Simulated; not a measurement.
# RuNb, a composed functional: a self-consistent calculation at fixed positions

Program: an electronic-structure code (development build), plane waves with its own PAW datasets. The cell is a known structure type with other elements put in, at an estimated volume. It was generated, and needn't be a real material.

## Input

Lengths are in Å, energies in eV and positions fractional. Keys for the starting density, mixing and convergence are left out.

```yaml
crystal:
  lattice:
    - [3.209464, 0.0, 0.0]
    - [0.0, 3.209464, 0.0]
    - [0.0, 0.0, 3.209464]
  atoms:
    - { symbol: Ru, position: [0.0, 0.0, 0.0] }
    - { symbol: Nb, position: [0.5, 0.5, 0.5] }
kpoints:
  mp_grid: { grid: [4, 4, 4], shift: [0, 0, 0] }
magnetization:
  spin_polarized: false
scf:
  occupations: { method: cold, width: 0.2717 }
hamiltonian:
  pseudopotentials: { kind: paw }
  xc: { exchange: pbesol, correlation: pbesol, exx: { coeff: 0.193 } }
basis:
  ecutwfc: 420
```

## Result

The hybrid ran on the mesh above. Its free energy and density were then corrected to a 6×6×6 mesh, by adding the change that a PBEsol run showed between the two meshes.

- Free energy: -10340.3030 eV per cell, -5170.1515 eV per atom (its zero depends on the PAW datasets)
- Valence electrons: 29
- k-points at the start of the run: 10
- Spin: not polarised

Electrons near each atom are the smooth valence density's integral over a sphere (radii in Å: Ru 1.40, Nb 1.40). The spheres may overlap, only waves up to 11 Å⁻¹ are summed, and the values aren't ionic charges.

| Atom | Electrons |
|---|---|
| Ru 1 | 15.24 |
| Nb 2 | 11.30 |

Long-wave Fourier components of the smooth valence density, as its integral over the cell times exp(-iG·r), in electrons:

| h k l | d, Å | Re | Im |
|---|---|---|---|
| 0 0 1 | 3.209 | 3.02 | 0.00 |
| 0 1 0 | 3.209 | 3.02 | 0.00 |
| 1 0 0 | 3.209 | 3.02 | 0.00 |
| 0 1 1 | 2.269 | 11.5 | 0.00 |
| 0 1 -1 | 2.269 | 11.5 | 0.00 |
| 1 0 1 | 2.269 | 11.5 | 0.00 |
| 1 0 -1 | 2.269 | 11.5 | 0.00 |
| 1 1 0 | 2.269 | 11.5 | 0.00 |
| 1 -1 0 | 2.269 | 11.5 | 0.00 |
| 1 1 1 | 1.853 | 1.84 | 0.00 |
| 1 1 -1 | 1.853 | 1.84 | 0.00 |
| 1 -1 1 | 1.853 | 1.84 | 0.00 |
| 1 -1 -1 | 1.853 | 1.84 | 0.00 |
| 0 0 2 | 1.605 | 5.88 | 0.00 |

This state isn't known to be the ground state.
